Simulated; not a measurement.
# Cl2B6Pr4, PBE: a self-consistent calculation at fixed positions

Program: an electronic-structure code (development build), plane waves with its own PAW datasets. The cell is strained, with displaced atoms. It was generated, and needn't be a real material.

## Input

Lengths are in Å, energies in eV and positions fractional. Keys for the starting density, mixing and convergence are left out.

```yaml
crystal:
  lattice:
    - [3.861229, -0.008273, -0.016442]
    - [-1.937779, 3.38778, -0.009168]
    - [-0.065038, -0.079422, 15.564835]
  atoms:
    - { symbol: Cl, position: [0.016177, 0.013653, 0.492532] }
    - { symbol: Cl, position: [0.983466, 0.992127, 0.009534] }
    - { symbol: B, position: [0.661324, 0.862232, 0.240581] }
    - { symbol: B, position: [0.848697, 0.708963, 0.755398] }
    - { symbol: B, position: [0.190831, 0.784588, 0.254217] }
    - { symbol: B, position: [0.334686, 0.174447, 0.752929] }
    - { symbol: B, position: [0.113737, 0.316238, 0.262347] }
    - { symbol: B, position: [0.88194, 0.196814, 0.753867] }
    - { symbol: Pr, position: [0.678112, 0.367751, 0.360984] }
    - { symbol: Pr, position: [0.324837, 0.64299, 0.86111] }
    - { symbol: Pr, position: [0.72802, 0.398438, 0.140109] }
    - { symbol: Pr, position: [0.318975, 0.696946, 0.628869] }
kpoints:
  mp_grid: { grid: [5, 5, 2], shift: [0.0, 0.0, 0.5] }
magnetization:
  spin_polarized: false
scf:
  occupations: { method: fermi_dirac }
  lower_state_search: "off"
hamiltonian:
  pseudopotentials: { kind: paw }
  xc: pbe
basis:
  ecutwfc: 420
```

## Result

- Free energy: -30836.6582 eV per cell, -2569.7215 eV per atom (its zero depends on the PAW datasets)
- Energy extrapolated to zero smearing: -30835.9294 eV per cell
- Valence electrons: 84
- k-points at the start of the run: 25
- Spin: not polarised

Electrons near each atom are the smooth valence density's integral over a sphere (radii in Å: Cl 1.28, B 1.15, Pr 1.40). The spheres may overlap, only waves up to 11 Å⁻¹ are summed, and the values aren't ionic charges.

| Atom | Electrons |
|---|---|
| Cl 1 | 6.26 |
| Cl 2 | 6.25 |
| B 3 | 3.10 |
| B 4 | 2.96 |
| B 5 | 3.17 |
| B 6 | 2.99 |
| B 7 | 3.14 |
| B 8 | 3.01 |
| Pr 9 | 10.68 |
| Pr 10 | 10.69 |
| Pr 11 | 10.66 |
| Pr 12 | 10.52 |

Long-wave Fourier components of the smooth valence density, as its integral over the cell times exp(-iG·r), in electrons:

| h k l | d, Å | Re | Im |
|---|---|---|---|
| 0 0 1 | 15.564 | -0.56 | -1.32 |
| 0 0 2 | 7.782 | -10.5 | 0.38 |
| 0 0 3 | 5.188 | -1.40 | -0.15 |
| 0 0 4 | 3.891 | -8.61 | -2.96 |
| 0 1 0 | 3.384 | -6.24 | 2.36 |
| 1 -1 0 | 3.360 | -4.07 | -0.07 |
| 1 0 0 | 3.347 | 0.92 | 0.48 |
| 0 1 -1 | 3.313 | 10.7 | -1.99 |
| 0 1 1 | 3.299 | -13.5 | 2.74 |
| 1 -1 -1 | 3.286 | 14.3 | 1.12 |
| 1 -1 1 | 3.283 | -12.1 | 1.26 |
| 1 0 -1 | 3.281 | -14.6 | 3.26 |
| 1 0 1 | 3.264 | 16.6 | 0.33 |
| 0 1 -2 | 3.115 | 6.05 | 1.54 |

This state isn't known to be the ground state.
